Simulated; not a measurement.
# Fe4MnGa2, r2SCAN: a self-consistent calculation at fixed positions

Program: an electronic-structure code (development build), plane waves with its own PAW datasets. The cell is a known structure type with other elements put in, at an estimated volume. It was generated, and needn't be a real material.

## Input

Lengths are in Å, energies in eV and positions fractional. Keys for the starting density, mixing and convergence are left out.

```yaml
crystal:
  lattice:
    - [0.0, 4.90437926, 0.0]
    - [4.90437926, 0.0, 0.0]
    - [2.45219014, 2.45219014, -4.64861913]
  atoms:
    - { symbol: Fe, position: [0.382, 0.361, 0.766] }
    - { symbol: Fe, position: [0.639, 0.148, 0.234] }
    - { symbol: Fe, position: [0.852, 0.873, 0.766] }
    - { symbol: Fe, position: [0.127, 0.618, 0.234] }
    - { symbol: Mn, position: [0.25, 0.75, 0.5] }
    - { symbol: Ga, position: [0.75, 0.25, 0.5] }
    - { symbol: Ga, position: [0.0, 0.0, 0.0] }
kpoints:
  mp_grid: { grid: [4, 4, 4], shift: [0.0, 0.0, 0.5] }
magnetization:
  spin_polarized: false
scf:
  occupations: { method: fermi_dirac }
  lower_state_search: "off"
hamiltonian:
  pseudopotentials: { kind: paw }
  xc: r2scan
basis:
  ecutwfc: 500
```

## Result

- Free energy: -29411.7257 eV per cell, -4201.6751 eV per atom (its zero depends on the PAW datasets)
- Energy extrapolated to zero smearing: -29411.5448 eV per cell
- Valence electrons: 105
- k-points at the start of the run: 12
- Spin: not polarised

Electrons near each atom are the smooth valence density's integral over a sphere (radii in Å: Fe 1.40, Mn 1.40, Ga 1.40). The spheres may overlap, only waves up to 11 Å⁻¹ are summed, and the values aren't ionic charges.

| Atom | Electrons |
|---|---|
| Fe 1 | 16.05 |
| Fe 2 | 16.05 |
| Fe 3 | 16.05 |
| Fe 4 | 16.05 |
| Mn 5 | 14.92 |
| Ga 6 | 13.36 |
| Ga 7 | 13.34 |

Long-wave Fourier components of the smooth valence density, as its integral over the cell times exp(-iG·r), in electrons:

| h k l | d, Å | Re | Im |
|---|---|---|---|
| 0 0 1 | 4.649 | -7.24 | 0.00 |
| 0 1 1 | 4.338 | 9.67 | 0.72 |
| 1 0 0 | 4.338 | 9.67 | 0.72 |
| 0 1 0 | 4.338 | 9.67 | -0.72 |
| 1 0 1 | 4.338 | 9.67 | -0.72 |
| 1 1 1 | 3.468 | -11.5 | 0.00 |
| 1 -1 0 | 3.468 | -11.5 | 0.00 |
| 1 -1 -1 | 2.780 | 27.3 | -43.3 |
| 1 1 0 | 2.780 | 27.3 | 43.3 |
| 1 1 2 | 2.780 | 27.3 | -43.3 |
| 1 -1 1 | 2.780 | 27.3 | 43.3 |
| 1 0 -1 | 2.620 | 9.11 | 3.22 |
| 0 1 -1 | 2.620 | 9.11 | -3.22 |
| 0 1 2 | 2.620 | 9.11 | 3.22 |

This state isn't known to be the ground state.
